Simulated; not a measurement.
# Cd2Ge2Li4S8, r2SCAN: a self-consistent calculation at fixed positions

Program: an electronic-structure code (development build), plane waves with its own PAW datasets. The cell is strained, with displaced atoms. It was generated, and needn't be a real material.

## Input

Lengths are in Å, energies in eV and positions fractional. Keys for the starting density, mixing and convergence are left out.

```yaml
crystal:
  lattice:
    - [7.993008, 0.185279, 0.078324]
    - [0.164024, 7.14842, 0.10818]
    - [0.06447, 0.100583, 6.069041]
  atoms:
    - { symbol: Cd, position: [0.97099, 0.851324, 0.369584] }
    - { symbol: Cd, position: [0.505792, 0.135403, 0.870952] }
    - { symbol: Ge, position: [0.492749, 0.859573, 0.362989] }
    - { symbol: Ge, position: [0.006285, 0.164959, 0.877757] }
    - { symbol: Li, position: [0.763909, 0.661194, 0.884724] }
    - { symbol: Li, position: [0.765625, 0.326723, 0.362228] }
    - { symbol: Li, position: [0.235116, 0.685683, 0.879411] }
    - { symbol: Li, position: [0.2668, 0.331118, 0.400153] }
    - { symbol: S, position: [0.998183, 0.853672, 0.780832] }
    - { symbol: S, position: [0.503593, 0.155956, 0.292268] }
    - { symbol: S, position: [0.733727, 0.670115, 0.256783] }
    - { symbol: S, position: [0.75719, 0.319432, 0.748683] }
    - { symbol: S, position: [0.2727, 0.69234, 0.25536] }
    - { symbol: S, position: [0.225983, 0.344976, 0.747154] }
    - { symbol: S, position: [0.49294, 0.819104, 0.729513] }
    - { symbol: S, position: [0.008009, 0.204322, 0.212485] }
kpoints:
  mp_grid: { grid: [3, 3, 3], shift: [0.5, 0.5, 0.0] }
magnetization:
  spin_polarized: false
scf:
  occupations: { method: fermi_dirac }
  lower_state_search: "off"
hamiltonian:
  pseudopotentials: { kind: paw }
  xc: r2scan
basis:
  ecutwfc: 500
```

## Result

- Free energy: -33223.7594 eV per cell, -2076.4850 eV per atom (its zero depends on the PAW datasets)
- Energy extrapolated to zero smearing: -33223.7594 eV per cell
- Valence electrons: 128
- k-points at the start of the run: 14
- Spin: not polarised

Electrons near each atom are the smooth valence density's integral over a sphere (radii in Å: Cd 1.40, Ge 1.40, Li 1.40, S 1.32). The spheres may overlap, only waves up to 11 Å⁻¹ are summed, and the values aren't ionic charges.

| Atom | Electrons |
|---|---|
| Cd 1 | 18.68 |
| Cd 2 | 18.71 |
| Ge 3 | 13.21 |
| Ge 4 | 13.24 |
| Li 5 | 2.82 |
| Li 6 | 2.94 |
| Li 7 | 2.98 |
| Li 8 | 3.04 |
| S 9 | 5.39 |
| S 10 | 5.46 |
| S 11 | 5.37 |
| S 12 | 5.35 |
| S 13 | 5.33 |
| S 14 | 5.35 |
| S 15 | 5.42 |
| S 16 | 5.54 |

Long-wave Fourier components of the smooth valence density, as the integral over the cell of the density times exp(-iG·r), in electrons:

| h k l | d, Å | Re | Im |
|---|---|---|---|
| 1 0 0 | 7.986 | -0.10 | 2.69 |
| 0 1 0 | 7.140 | 33.0 | -0.17 |
| 0 0 1 | 6.066 | 0.66 | -0.61 |
| 1 1 0 | 5.448 | -4.54 | 5.84 |
| 1 -1 0 | 5.206 | -2.25 | -3.06 |
| 1 0 1 | 4.876 | -0.67 | -6.44 |
| 1 0 -1 | 4.786 | -4.96 | 3.91 |
| 0 1 1 | 4.695 | 28.0 | -25.3 |
| 0 1 -1 | 4.554 | -26.9 | -24.1 |
| 1 1 1 | 4.129 | -1.82 | -6.06 |
| 2 0 0 | 3.993 | 43.6 | 4.80 |
| 1 1 -1 | 3.981 | -1.90 | -0.57 |
| 1 -1 -1 | 3.970 | -4.92 | 6.64 |
| 1 -1 1 | 3.931 | -5.31 | -5.14 |

This state isn't known to be the ground state.
